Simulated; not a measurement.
# CoS4Mo2, PBE +U: a self-consistent calculation at fixed positions

Program: an electronic-structure code (development build), plane waves with its own PAW datasets. The cell is a slab in vacuum. It was generated, and needn't be a real material.

## Input

Lengths are in Å, energies in eV and positions fractional. Keys for the starting density, mixing and convergence are left out.

```yaml
crystal:
  lattice:
    - [6.382188, 0.0, 0.0]
    - [-2.433438, 5.572013, 0.0]
    - [0.0, 0.0, 12.576615]
  atoms:
    - { symbol: Co, position: [0.958598, 0.958574, 0.110104], spin: 3, spin_axis: [0.0, 0.0, 1.0] }
    - { symbol: S, position: [0.600571, 0.956008, 0.208073] }
    - { symbol: S, position: [0.249173, 0.991444, 0.030782] }
    - { symbol: S, position: [0.108649, 0.375866, 0.135543] }
    - { symbol: S, position: [0.68056, 0.520759, 0.096954] }
    - { symbol: Mo, position: [0.40842, 0.229058, 0.190214], spin: -2, spin_axis: [0.0, 0.0, 1.0] }
    - { symbol: Mo, position: [0.445302, 0.676898, 0.074558], spin: 2, spin_axis: [0.0, 0.0, 1.0] }
kpoints:
  mp_grid: { grid: [3, 3, 1], shift: [0.5, 0.5, 0.0] }
magnetization:
  noncollinear: true
  spin_orbit: false
scf:
  occupations: { method: fermi_dirac }
hamiltonian:
  pseudopotentials: { kind: paw }
  xc: pbe
  hubbard:
    projectors: all-electron-ortho-atomic
    sites:
      - { species: Co, l: d, u_eff: 1.56 }
      - { species: Mo, l: d, u_eff: 2.04 }
basis:
  ecutwfc: 420
```

## Result

- Free energy: -18639.5633 eV per cell, -2662.7948 eV per atom (its zero depends on the PAW datasets)
- Energy extrapolated to zero smearing: -18639.5320 eV per cell
- Valence electrons: 69
- k-points at the start of the run: 9
- Spin: spinor wavefunctions
- Total spin moment of the cell: about (0.0, 0.0, 1.1) μB

Electrons near each atom are the smooth valence density's integral over a sphere (radii in Å: Co 1.39, S 1.32, Mo 1.40). The spheres may overlap, only waves up to 11 Å⁻¹ are summed, and the values aren't ionic charges. The spin moments are the program's own, under a smooth weight round each atom that overlaps its neighbours', so an atom can show some of a neighbour's spin and they needn't add up to the total.

| Atom | Electrons | Spin moment (x, y, z), μB |
|---|---|---|
| Co 1 | 16.64 | 0.00, 0.00, 1.41 |
| S 2 | 5.43 | 0.00, 0.00, 0.00 |
| S 3 | 5.49 | 0.00, 0.00, 0.05 |
| S 4 | 5.40 | 0.00, 0.00, -0.03 |
| S 5 | 5.77 | 0.00, 0.00, 0.00 |
| Mo 6 | 12.64 | 0.00, 0.00, -1.61 |
| Mo 7 | 12.91 | 0.00, 0.00, 1.35 |

Eigenvalues of the Hubbard occupation matrices (spin and orbital together):

- Co 1 3d: 0.11 0.29 0.77 0.82 0.93 0.93 0.97 0.97 0.98 0.99
- Mo 6 4d: 0.12 0.17 0.27 0.36 0.42 0.45 0.47 0.85 0.94 0.96
- Mo 7 4d: 0.16 0.21 0.31 0.40 0.43 0.47 0.51 0.77 0.86 0.93

Long-wave Fourier components of the smooth valence density, as the integral over the cell of the density times exp(-iG·r), in electrons:

| h k l | d, Å | Re | Im |
|---|---|---|---|
| 0 0 1 | 12.577 | 45.4 | -43.4 |
| 0 0 2 | 6.288 | 2.62 | -47.3 |
| 1 0 0 | 5.849 | -7.83 | -6.91 |
| 0 1 0 | 5.572 | 12.5 | 1.68 |
| 1 0 1 | 5.303 | -4.69 | 1.20 |
| 1 0 -1 | 5.303 | 1.17 | -11.2 |
| 1 -1 0 | 5.207 | 20.0 | 0.79 |
| 0 1 1 | 5.094 | 3.17 | -1.86 |
| 0 1 -1 | 5.094 | 11.1 | 15.0 |
| 1 -1 1 | 4.811 | 14.6 | -10.4 |
| 1 -1 -1 | 4.811 | 15.3 | 14.8 |
| 1 0 2 | 4.283 | 2.59 | -1.37 |
| 1 0 -2 | 4.283 | 7.43 | -1.66 |
| 0 0 3 | 4.192 | -18.3 | -23.7 |

A later search on this cell and these settings reached a state 1.5 meV per atom lower, so the state above isn't the ground state.
